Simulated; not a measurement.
# F6CoSn, PBE with spin-orbit coupling: a self-consistent calculation at fixed positions

Program: an electronic-structure code (development build), plane waves with its own PAW datasets. The cell is strained, with displaced atoms. It was generated, and needn't be a real material.

## Input

Lengths are in Å, energies in eV and positions fractional. Keys for the starting density, mixing and convergence are left out.

```yaml
crystal:
  lattice:
    - [5.035414, -0.028681, -0.0037]
    - [-2.542546, 4.611986, 0.034318]
    - [0.013262, -3.031679, 4.754835]
  atoms:
    - { symbol: F, position: [0.430624, 0.234846, 0.255871] }
    - { symbol: F, position: [0.022015, 0.435019, 0.233061] }
    - { symbol: F, position: [0.793925, 0.855995, 0.295909] }
    - { symbol: F, position: [0.526832, 0.758192, 0.752669] }
    - { symbol: F, position: [0.996311, 0.588318, 0.717918] }
    - { symbol: F, position: [0.215376, 0.175589, 0.693502] }
    - { symbol: Co, position: [0.508403, 0.977582, 0.4948], spin: 3, spin_axis: [0.00235, -0.53762, 0.84319] }
    - { symbol: Sn, position: [0.990028, 0.959554, 0.940847] }
kpoints:
  mp_grid: { grid: [4, 5, 4], shift: [0.0, 0.5, 0.5] }
magnetization:
  noncollinear: true
  spin_orbit: true
scf:
  occupations: { method: gaussian, width: 0.0768 }
hamiltonian:
  pseudopotentials: { kind: paw_fr }
  xc: pbe
basis:
  ecutwfc: 420
```

## Result

- Free energy: -16000.4361 eV per cell, -2000.0545 eV per atom (its zero depends on the PAW datasets)
- Energy extrapolated to zero smearing: -16000.4361 eV per cell
- Valence electrons: 73
- k-points at the start of the run: 80
- Spin: spinor wavefunctions
- Total spin moment of the cell: about (-2.7, 0.0, 1.2) μB

Electrons near each atom are the smooth valence density's integral over a sphere (radii in Å: F 0.96, Co 1.39, Sn 1.40). The spheres may overlap, only waves up to 11 Å⁻¹ are summed, and the values aren't ionic charges. The spin moments are the program's own, under a smooth weight round each atom that overlaps its neighbours', so an atom can show some of a neighbour's spin and they needn't add up to the total.

| Atom | Electrons | Spin moment (x, y, z), μB |
|---|---|---|
| F 1 | 6.62 | -0.04, 0.00, 0.02 |
| F 2 | 6.62 | -0.05, 0.00, 0.02 |
| F 3 | 6.64 | -0.15, 0.00, 0.07 |
| F 4 | 6.66 | -0.06, 0.00, 0.03 |
| F 5 | 6.78 | -0.02, 0.00, 0.01 |
| F 6 | 6.64 | -0.06, 0.00, 0.03 |
| Co 7 | 15.71 | -2.36, 0.04, 1.07 |
| Sn 8 | 12.51 | 0.00, 0.00, 0.00 |

Long-wave Fourier components of the smooth valence density, as the integral over the cell of the density times exp(-iG·r), in electrons:

| h k l | d, Å | Re | Im |
|---|---|---|---|
| 0 0 1 | 4.776 | -9.46 | 2.96 |
| 0 1 -1 | 4.359 | 2.59 | -1.98 |
| 1 -1 0 | 4.248 | 0.13 | 1.82 |
| 1 0 0 | 4.209 | -0.48 | -1.06 |
| 0 1 0 | 3.894 | 19.4 | 4.41 |
| 1 -1 1 | 3.759 | 17.5 | -0.31 |
| 1 0 -1 | 3.737 | 14.3 | -2.73 |
| 0 1 -2 | 2.807 | 26.7 | -6.17 |
| 1 -1 -1 | 2.798 | 16.6 | -4.83 |
| 1 0 1 | 2.784 | 23.2 | 2.53 |
| 1 -2 1 | 2.631 | 2.61 | -7.77 |
| 1 1 -1 | 2.605 | 8.99 | -1.86 |
| 2 -1 0 | 2.518 | 4.37 | -4.60 |
| 0 1 1 | 2.447 | -13.2 | 1.33 |

This state isn't known to be the ground state.
